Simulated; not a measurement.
# Na2Ta2Ge2O10, a composed functional: a self-consistent calculation at fixed positions

Program: an electronic-structure code (development build), plane waves with its own PAW datasets. The cell is a known structure type with other elements put in, at an estimated volume, with no exact symmetry. It was generated, and needn't be a real material.

## Input

Lengths are in Å, energies in eV and positions fractional. Keys for the starting density, mixing and convergence are left out.

```yaml
crystal:
  lattice:
    - [3.44316074, 4.60785368, -0.00520766]
    - [3.46877004, -4.62750302, 0.08389796]
    - [3.0673904, 0.05819871, -6.80227129]
  atoms:
    - { symbol: Na, position: [0.316134, 0.665355, 0.251352] }
    - { symbol: Na, position: [0.678223, 0.32652, 0.74562] }
    - { symbol: Ta, position: [0.995359, 0.006128, 0.004767] }
    - { symbol: Ta, position: [0.014996, 0.996298, 0.500587] }
    - { symbol: Ge, position: [0.318855, 0.679982, 0.749809] }
    - { symbol: Ge, position: [0.685839, 0.327795, 0.240775] }
    - { symbol: O, position: [0.065627, 0.93574, 0.243772] }
    - { symbol: O, position: [0.936435, 0.063984, 0.748607] }
    - { symbol: O, position: [0.638438, 0.762312, 0.589412] }
    - { symbol: O, position: [0.238424, 0.365459, 0.919687] }
    - { symbol: O, position: [0.369766, 0.253013, 0.409937] }
    - { symbol: O, position: [0.7534, 0.63499, 0.090756] }
    - { symbol: O, position: [0.299511, 0.888934, 0.894764] }
    - { symbol: O, position: [0.101349, 0.696211, 0.61875] }
    - { symbol: O, position: [0.693969, 0.113492, 0.11213] }
    - { symbol: O, position: [0.899226, 0.304281, 0.384883] }
kpoints:
  mp_grid: { grid: [4, 4, 3], shift: [0.0, 0.0, 0.5] }
magnetization:
  spin_polarized: false
scf:
  occupations: { method: gaussian, width: 0.0377 }
  lower_state_search: "off"
hamiltonian:
  pseudopotentials: { kind: paw }
  xc: { exchange: r2scan, correlation: pbe }
basis:
  ecutwfc: 500
```

## Result

- Free energy: -37166.2160 eV per cell, -2322.8885 eV per atom (its zero depends on the PAW datasets)
- Energy extrapolated to zero smearing: -37166.2160 eV per cell
- Valence electrons: 132
- k-points at the start of the run: 26
- Spin: not polarised

Electrons near each atom are the smooth valence density's integral over a sphere (radii in Å: Na 1.40, Ta 1.40, Ge 1.40, O 0.95). The spheres may overlap, only waves up to 11 Å⁻¹ are summed, and the values aren't ionic charges.

| Atom | Electrons |
|---|---|
| Na 1 | 8.26 |
| Na 2 | 8.24 |
| Ta 3 | 11.58 |
| Ta 4 | 11.52 |
| Ge 5 | 14.44 |
| Ge 6 | 14.66 |
| O 7 | 5.85 |
| O 8 | 5.83 |
| O 9 | 5.79 |
| O 10 | 5.79 |
| O 11 | 5.81 |
| O 12 | 5.82 |
| O 13 | 5.77 |
| O 14 | 5.82 |
| O 15 | 5.84 |
| O 16 | 5.74 |

Long-wave Fourier components of the smooth valence density, as its integral over the cell times exp(-iG·r), in electrons:

| h k l | d, Å | Re | Im |
|---|---|---|---|
| 0 0 1 | 6.836 | 1.13 | -0.72 |
| 0 1 0 | 5.255 | 9.27 | -0.16 |
| 1 0 0 | 5.191 | 11.9 | -0.51 |
| 1 0 1 | 5.039 | 12.3 | 0.63 |
| 0 1 1 | 5.018 | -13.3 | 0.12 |
| 1 -1 0 | 4.617 | -0.53 | -0.42 |
| 1 -1 1 | 3.861 | -12.9 | 0.10 |
| 1 -1 -1 | 3.792 | 11.5 | 1.32 |
| 0 1 -1 | 3.639 | 16.5 | -1.71 |
| 1 0 -1 | 3.589 | -15.4 | 0.93 |
| 1 1 1 | 3.448 | 0.69 | -0.25 |
| 1 0 2 | 3.441 | 36.9 | -1.19 |
| 0 0 2 | 3.418 | -17.7 | -2.80 |
| 0 1 2 | 3.410 | 36.1 | -1.06 |

This state isn't known to be the ground state.
